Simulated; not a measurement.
# ScPt3, PBE: a self-consistent calculation at fixed positions

Program: an electronic-structure code (development build), plane waves with its own PAW datasets. The cell matches entry 1538060 of the Crystallography Open Database, at 1.022 times its volume per atom.

## Input

Lengths are in Å, energies in eV and positions fractional. Keys for the starting density, mixing and convergence are left out.

```yaml
crystal:
  lattice:
    - [3.98621662, 0.0, 0.0]
    - [0.0, 3.98621662, 0.0]
    - [0.0, 0.0, 3.98621662]
  atoms:
    - { symbol: Sc, position: [0.0, 0.0, 0.0] }
    - { symbol: Pt, position: [0.0, 0.5, 0.5] }
    - { symbol: Pt, position: [0.5, 0.0, 0.5] }
    - { symbol: Pt, position: [0.5, 0.5, 0.0] }
kpoints:
  mp_grid: { grid: [5, 5, 5], shift: [0.5, 0.5, 0.5] }
magnetization:
  spin_polarized: false
scf:
  occupations: { method: gaussian, width: 0.1552 }
hamiltonian:
  pseudopotentials: { kind: paw }
  xc: pbe
basis:
  ecutwfc: 420
```

## Result

- Free energy: -39709.0434 eV per cell, -9927.2608 eV per atom (its zero depends on the PAW datasets)
- Energy extrapolated to zero smearing: -39709.0290 eV per cell
- Valence electrons: 65
- k-points at the start of the run: 10
- Spin: not polarised

Electrons near each atom are the smooth valence density's integral over a sphere (radii in Å: Sc 1.40, Pt 1.40). The spheres may overlap, only waves up to 11 Å⁻¹ are summed, and the values aren't ionic charges.

| Atom | Electrons |
|---|---|
| Sc 1 | 9.83 |
| Pt 2 | 17.07 |
| Pt 3 | 17.07 |
| Pt 4 | 17.07 |

Long-wave Fourier components of the smooth valence density, as its integral over the cell times exp(-iG·r), in electrons:

| h k l | d, Å | Re | Im |
|---|---|---|---|
| 0 0 1 | 3.986 | -5.59 | 0.00 |
| 0 1 0 | 3.986 | -5.59 | 0.00 |
| 1 0 0 | 3.986 | -5.59 | 0.00 |
| 0 1 1 | 2.819 | -4.23 | 0.00 |
| 0 1 -1 | 2.819 | -4.23 | 0.00 |
| 1 0 1 | 2.819 | -4.23 | 0.00 |
| 1 0 -1 | 2.819 | -4.23 | 0.00 |
| 1 1 0 | 2.819 | -4.23 | 0.00 |
| 1 -1 0 | 2.819 | -4.23 | 0.00 |
| 1 1 1 | 2.301 | 28.6 | 0.00 |
| 1 1 -1 | 2.301 | 28.6 | 0.00 |
| 1 -1 1 | 2.301 | 28.6 | 0.00 |
| 1 -1 -1 | 2.301 | 28.6 | 0.00 |
| 0 0 2 | 1.993 | 23.0 | 0.00 |

This state isn't known to be the ground state.
